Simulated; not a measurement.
# Pb2Cl2F2, a composed functional: a self-consistent calculation at fixed positions

Program: an electronic-structure code (development build), plane waves with its own PAW datasets. The cell is strained, with displaced atoms. It was generated, and needn't be a real material.

## Input

Lengths are in Å, energies in eV and positions fractional. Keys for the starting density, mixing and convergence are left out.

```yaml
crystal:
  lattice:
    - [4.119446, 0.027699, 0.027226]
    - [0.027699, 4.099225, -0.037957]
    - [0.047995, -0.066913, 7.235308]
  atoms:
    - { symbol: Pb, position: [0.998114, 0.507655, 0.204658] }
    - { symbol: Pb, position: [0.503606, 0.013484, 0.800569] }
    - { symbol: Cl, position: [0.99357, 0.501373, 0.653536] }
    - { symbol: Cl, position: [0.508783, 0.011087, 0.352942] }
    - { symbol: F, position: [0.504179, 0.500928, 0.0096] }
    - { symbol: F, position: [0.996597, 0.998185, 0.00142] }
kpoints:
  mp_grid: { grid: [5, 5, 3], shift: [0.0, 0.5, 0.5] }
magnetization:
  spin_polarized: false
scf:
  occupations: { method: fermi_dirac, width: 0.0609 }
  lower_state_search: "off"
hamiltonian:
  pseudopotentials: { kind: paw }
  xc:
    exchange: { pbe: { weight: 1.0, kappa: 0.924, mu: 0.2047 } }
    correlation: lda
basis:
  ecutwfc: 420
```

## Result

- Free energy: -27793.1435 eV per cell, -4632.1906 eV per atom (its zero depends on the PAW datasets)
- Energy extrapolated to zero smearing: -27793.1435 eV per cell
- Valence electrons: 56
- k-points at the start of the run: 38
- Spin: not polarised

Electrons near each atom are the smooth valence density's integral over a sphere (radii in Å: Pb 1.40, Cl 1.28, F 0.96). The spheres may overlap, only waves up to 11 Å⁻¹ are summed, and the values aren't ionic charges.

| Atom | Electrons |
|---|---|
| Pb 1 | 11.75 |
| Pb 2 | 11.74 |
| Cl 3 | 6.25 |
| Cl 4 | 6.25 |
| F 5 | 6.72 |
| F 6 | 6.72 |

Long-wave Fourier components of the smooth valence density, as its integral over the cell times exp(-iG·r), in electrons:

| h k l | d, Å | Re | Im |
|---|---|---|---|
| 0 0 1 | 7.234 | 13.3 | -0.45 |
| 1 0 0 | 4.119 | 0.01 | 1.10 |
| 0 1 0 | 4.098 | -0.03 | -0.54 |
| 0 0 2 | 3.617 | -5.30 | -0.23 |
| 1 0 1 | 3.600 | -0.14 | -9.04 |
| 0 1 -1 | 3.595 | -0.68 | -9.58 |
| 1 0 -1 | 3.559 | -0.09 | 9.22 |
| 0 1 1 | 3.538 | 0.94 | 9.80 |
| 1 1 0 | 2.925 | -10.5 | 1.36 |
| 1 -1 0 | 2.886 | -10.2 | -1.14 |
| 0 1 -2 | 2.737 | -0.19 | -13.7 |
| 1 0 2 | 2.736 | -0.54 | -13.0 |
| 1 1 -1 | 2.716 | 10.1 | 0.48 |
| 1 1 1 | 2.708 | 9.95 | -0.23 |

This state isn't known to be the ground state.
